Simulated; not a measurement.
# AgTe3, PBE: a self-consistent calculation at fixed positions

Program: an electronic-structure code (development build), plane waves with its own PAW datasets. The cell is strained, with displaced atoms. It was generated, and needn't be a real material.

## Input

Lengths are in Å, energies in eV and positions fractional. Keys for the starting density, mixing and convergence are left out.

```yaml
crystal:
  lattice:
    - [4.488224, 2.578253, 1.717145]
    - [-4.531875, 2.565279, 1.842937]
    - [-0.033061, -5.00525, 1.583681]
  atoms:
    - { symbol: Ag, position: [0.995518, 0.974983, 0.982503] }
    - { symbol: Te, position: [0.548437, 0.069223, 0.548816] }
    - { symbol: Te, position: [0.642614, 0.578513, 0.010536] }
    - { symbol: Te, position: [0.010729, 0.536206, 0.503749] }
kpoints:
  mp_grid: { grid: [4, 4, 4], shift: [0.5, 0.0, 0.0] }
magnetization:
  spin_polarized: false
scf:
  occupations: { method: fermi_dirac, width: 0.0152 }
  lower_state_search: "off"
hamiltonian:
  pseudopotentials: { kind: paw }
  xc: pbe
basis:
  ecutwfc: 420
```

## Result

- Free energy: -28529.3981 eV per cell, -7132.3495 eV per atom (its zero depends on the PAW datasets)
- Energy extrapolated to zero smearing: -28529.3967 eV per cell
- Valence electrons: 67
- k-points at the start of the run: 32
- Spin: not polarised

Electrons near each atom are the smooth valence density's integral over a sphere (radii in Å: Ag 1.40, Te 1.40). The spheres may overlap, only waves up to 11 Å⁻¹ are summed, and the values aren't ionic charges.

| Atom | Electrons |
|---|---|
| Ag 1 | 18.09 |
| Te 2 | 14.06 |
| Te 3 | 14.18 |
| Te 4 | 14.04 |

Long-wave Fourier components of the smooth valence density, as the integral over the cell of the density times exp(-iG·r), in electrons:

| h k l | d, Å | Re | Im |
|---|---|---|---|
| 1 -1 0 | 4.509 | 2.47 | -10.4 |
| 1 0 -1 | 4.411 | 7.33 | 8.22 |
| 0 1 -1 | 4.396 | 4.32 | 4.84 |
| 0 1 0 | 4.385 | 3.88 | 5.78 |
| 1 0 0 | 4.288 | 8.42 | 12.5 |
| 0 0 1 | 4.150 | 3.79 | 4.71 |
| 1 1 -1 | 3.127 | 33.4 | -14.9 |
| 1 -1 -1 | 3.093 | 39.7 | -0.40 |
| 1 -1 1 | 3.015 | 39.6 | -4.83 |
| 1 -2 0 | 2.599 | 3.16 | -5.29 |
| 2 -1 -1 | 2.587 | 8.21 | 5.20 |
| 0 2 -1 | 2.587 | 1.65 | 3.69 |
| 1 -2 1 | 2.578 | 2.98 | -3.03 |
| 2 0 -1 | 2.552 | -5.77 | -5.11 |

This state isn't known to be the ground state.
